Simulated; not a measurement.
# In10Co2Ho2, r2SCAN: a self-consistent calculation at fixed positions

Program: an electronic-structure code (development build), plane waves with its own PAW datasets. The cell is a slab in vacuum. It was generated, and needn't be a real material.

## Input

Lengths are in Å, energies in eV and positions fractional. Keys for the starting density, mixing and convergence are left out.

```yaml
crystal:
  lattice:
    - [4.59367, 0.0, 0.0]
    - [-0.027301, 4.492892, 0.0]
    - [0.0, 0.0, 22.531483]
  atoms:
    - { symbol: In, position: [0.993107, 0.464692, 0.051153] }
    - { symbol: In, position: [0.978782, 0.530476, 0.380353] }
    - { symbol: In, position: [0.51049, 0.005776, 0.045336] }
    - { symbol: In, position: [0.435791, 0.038586, 0.386836] }
    - { symbol: In, position: [0.96971, 0.514703, 0.180492] }
    - { symbol: In, position: [0.925819, 0.561327, 0.518652] }
    - { symbol: In, position: [0.461871, 0.043528, 0.177329] }
    - { symbol: In, position: [0.407584, 0.043836, 0.516044] }
    - { symbol: Co, position: [0.941831, 0.009352, 0.11861] }
    - { symbol: Co, position: [0.958946, 0.051398, 0.453872] }
    - { symbol: In, position: [0.480015, 0.541528, 0.282969] }
    - { symbol: In, position: [0.419046, 0.573272, 0.611748] }
    - { symbol: Ho, position: [0.965512, 0.009925, 0.280132] }
    - { symbol: Ho, position: [0.895018, 0.084514, 0.612115] }
kpoints:
  mp_grid: { grid: [4, 4, 1], shift: [0.5, 0.0, 0.0] }
magnetization:
  spin_polarized: false
scf:
  occupations: { method: fermi_dirac }
  lower_state_search: standard
hamiltonian:
  pseudopotentials: { kind: paw }
  xc: r2scan
basis:
  ecutwfc: 500
```

## Result

- Free energy: -89038.5175 eV per cell, -6359.8941 eV per atom (its zero depends on the PAW datasets)
- Energy extrapolated to zero smearing: -89038.0344 eV per cell
- Valence electrons: 206
- k-points at the start of the run: 8
- Spin: not polarised

Electrons near each atom are the smooth valence density's integral over a sphere (radii in Å: In 1.40, Co 1.39, Ho 1.40). The spheres may overlap, only waves up to 11 Å⁻¹ are summed, and the values aren't ionic charges.

| Atom | Electrons |
|---|---|
| In 1 | 11.42 |
| In 2 | 11.51 |
| In 3 | 11.41 |
| In 4 | 11.50 |
| In 5 | 11.57 |
| In 6 | 11.58 |
| In 7 | 11.55 |
| In 8 | 11.59 |
| Co 9 | 16.71 |
| Co 10 | 16.65 |
| In 11 | 11.52 |
| In 12 | 11.54 |
| Ho 13 | 18.97 |
| Ho 14 | 18.92 |

Long-wave Fourier components of the smooth valence density, as its integral over the cell times exp(-iG·r), in electrons:

| h k l | d, Å | Re | Im |
|---|---|---|---|
| 0 0 1 | 22.532 | -45.0 | -72.7 |
| 0 0 2 | 11.266 | 22.2 | -41.3 |
| 0 0 3 | 7.511 | -4.37 | 2.78 |
| 0 0 4 | 5.633 | -14.6 | -21.7 |
| 1 0 0 | 4.594 | 40.8 | 13.9 |
| 0 0 5 | 4.506 | 5.56 | -18.7 |
| 1 0 1 | 4.501 | -7.24 | -18.8 |
| 1 0 -1 | 4.501 | -11.0 | 17.7 |
| 0 1 0 | 4.493 | 41.6 | -11.8 |
| 0 1 1 | 4.406 | -8.72 | -13.9 |
| 0 1 -1 | 4.406 | -7.40 | 19.5 |
| 1 0 2 | 4.254 | 16.8 | -6.26 |
| 1 0 -2 | 4.254 | -3.51 | 10.1 |
| 0 1 2 | 4.173 | 4.35 | -15.6 |

This state isn't known to be the ground state.
